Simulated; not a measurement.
# PtRb2Br6, a composed functional: a self-consistent calculation at fixed positions

Program: an electronic-structure code (development build), plane waves with its own PAW datasets. The cell is a known structure type with other elements put in, at an estimated volume. It was generated, and needn't be a real material.

## Input

Lengths are in Å, energies in eV and positions fractional. Keys for the starting density, mixing and convergence are left out.

```yaml
crystal:
  lattice:
    - [0.0, 5.175222, 5.175222]
    - [5.175222, 0.0, 5.175222]
    - [5.175222, 5.175222, 0.0]
  atoms:
    - { symbol: Pt, position: [0.0, 0.0, 0.0] }
    - { symbol: Rb, position: [0.25, 0.25, 0.25] }
    - { symbol: Rb, position: [0.75, 0.75, 0.75] }
    - { symbol: Br, position: [0.765, 0.235, 0.235] }
    - { symbol: Br, position: [0.235, 0.765, 0.235] }
    - { symbol: Br, position: [0.235, 0.765, 0.765] }
    - { symbol: Br, position: [0.765, 0.235, 0.765] }
    - { symbol: Br, position: [0.235, 0.235, 0.765] }
    - { symbol: Br, position: [0.765, 0.765, 0.235] }
kpoints:
  mp_grid: { grid: [3, 3, 3], shift: [0.0, 0.0, 0.0] }
magnetization:
  spin_polarized: false
scf:
  occupations: { method: fermi_dirac, width: 0.0872 }
  lower_state_search: "off"
hamiltonian:
  pseudopotentials: { kind: paw }
  xc: { exchange: r2scan, correlation: pbe }
basis:
  ecutwfc: 500
```

## Result

- Free energy: -35855.7766 eV per cell, -3983.9752 eV per atom (its zero depends on the PAW datasets)
- Energy extrapolated to zero smearing: -35855.7766 eV per cell
- Valence electrons: 78
- k-points at the start of the run: 4
- Spin: not polarised

Electrons near each atom are the smooth valence density's integral over a sphere (radii in Å: Pt 1.40, Rb 1.40, Br 1.40). The spheres may overlap, only waves up to 11 Å⁻¹ are summed, and the values aren't ionic charges.

| Atom | Electrons |
|---|---|
| Pt 1 | 17.16 |
| Rb 2 | 7.45 |
| Rb 3 | 7.45 |
| Br 4 | 6.18 |
| Br 5 | 6.18 |
| Br 6 | 6.18 |
| Br 7 | 6.18 |
| Br 8 | 6.18 |
| Br 9 | 6.18 |

Long-wave Fourier components of the smooth valence density, as its integral over the cell times exp(-iG·r), in electrons:

| h k l | d, Å | Re | Im |
|---|---|---|---|
| 0 0 1 | 5.976 | 18.7 | 0.00 |
| 0 1 0 | 5.976 | 18.7 | 0.00 |
| 1 0 0 | 5.976 | 18.7 | 0.00 |
| 1 1 1 | 5.976 | 18.7 | 0.00 |
| 0 1 1 | 5.175 | 12.2 | 0.00 |
| 1 0 1 | 5.175 | 12.2 | 0.00 |
| 1 1 0 | 5.175 | 12.2 | 0.00 |
| 1 2 1 | 3.659 | 15.1 | 0.00 |
| 2 1 1 | 3.659 | 15.1 | 0.00 |
| 0 1 -1 | 3.659 | 15.1 | 0.00 |
| 1 0 -1 | 3.659 | 15.1 | 0.00 |
| 1 1 2 | 3.659 | 15.1 | 0.00 |
| 1 -1 0 | 3.659 | 15.1 | 0.00 |
| 0 1 2 | 3.121 | 10.6 | 0.00 |

This state isn't known to be the ground state.
